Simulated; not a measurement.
# Co2As2O7, r2SCAN: a self-consistent calculation at fixed positions

Program: an electronic-structure code (development build), plane waves with its own PAW datasets. The cell is a known structure type with other elements put in, at an estimated volume. It was generated, and needn't be a real material.

## Input

Lengths are in Å, energies in eV and positions fractional. Keys for the starting density, mixing and convergence are left out.

```yaml
crystal:
  lattice:
    - [3.22561467, 4.19725598, 0.0]
    - [3.22561467, -4.19725598, 0.0]
    - [0.91960131, 0.0, -4.41343341]
  atoms:
    - { symbol: Co, position: [0.30427, 0.69573, 0.5] }
    - { symbol: Co, position: [0.69573, 0.30427, 0.5] }
    - { symbol: As, position: [0.22491, 0.22491, 0.08914] }
    - { symbol: As, position: [0.77509, 0.77509, 0.91086] }
    - { symbol: O, position: [0.0, 0.0, 0.0] }
    - { symbol: O, position: [0.3843, 0.3843, 0.7828] }
    - { symbol: O, position: [0.6157, 0.6157, 0.2172] }
    - { symbol: O, position: [0.3885, 0.0803, 0.2753] }
    - { symbol: O, position: [0.9197, 0.6115, 0.7247] }
    - { symbol: O, position: [0.6115, 0.9197, 0.7247] }
    - { symbol: O, position: [0.0803, 0.3885, 0.2753] }
kpoints:
  mp_grid: { grid: [4, 4, 4], shift: [0.5, 0.5, 0.0] }
magnetization:
  spin_polarized: false
scf:
  occupations: { method: gaussian, width: 0.0336 }
  lower_state_search: "off"
hamiltonian:
  pseudopotentials: { kind: paw }
  xc: r2scan
total_charge: 2
basis:
  ecutwfc: 500
```

## Result

- Free energy: -23979.6501 eV per cell, -2179.9682 eV per atom (its zero depends on the PAW datasets)
- Energy extrapolated to zero smearing: -23979.6501 eV per cell
- Valence electrons: 104
- k-points at the start of the run: 22
- Spin: not polarised

Electrons near each atom are the smooth valence density's integral over a sphere (radii in Å: Co 1.39, As 1.40, O 0.95). The spheres may overlap, only waves up to 11 Å⁻¹ are summed, and the values aren't ionic charges.

| Atom | Electrons |
|---|---|
| Co 1 | 16.02 |
| Co 2 | 16.02 |
| As 3 | 18.90 |
| As 4 | 18.90 |
| O 5 | 6.20 |
| O 6 | 5.94 |
| O 7 | 5.94 |
| O 8 | 5.91 |
| O 9 | 5.91 |
| O 10 | 5.91 |
| O 11 | 5.91 |

Long-wave Fourier components of the smooth valence density, as its integral over the cell times exp(-iG·r), in electrons:

| h k l | d, Å | Re | Im |
|---|---|---|---|
| 0 1 0 | 5.047 | -7.44 | 0.00 |
| 1 0 0 | 5.047 | -7.44 | 0.00 |
| 0 0 1 | 4.413 | -4.38 | 0.00 |
| 1 -1 0 | 4.197 | 9.48 | 0.00 |
| 0 1 1 | 3.628 | -0.84 | 0.00 |
| 1 0 1 | 3.628 | -0.84 | 0.00 |
| 1 1 0 | 3.158 | -6.38 | 0.00 |
| 0 1 -1 | 3.083 | 28.5 | 0.00 |
| 1 0 -1 | 3.083 | 28.5 | 0.00 |
| 1 -1 1 | 3.042 | 43.1 | 0.00 |
| 1 -1 -1 | 3.042 | 43.1 | 0.00 |
| 1 1 1 | 2.859 | -46.8 | 0.00 |
| 1 -2 0 | 2.558 | 18.6 | 0.00 |
| 2 -1 0 | 2.558 | 18.6 | 0.00 |

This state isn't known to be the ground state.
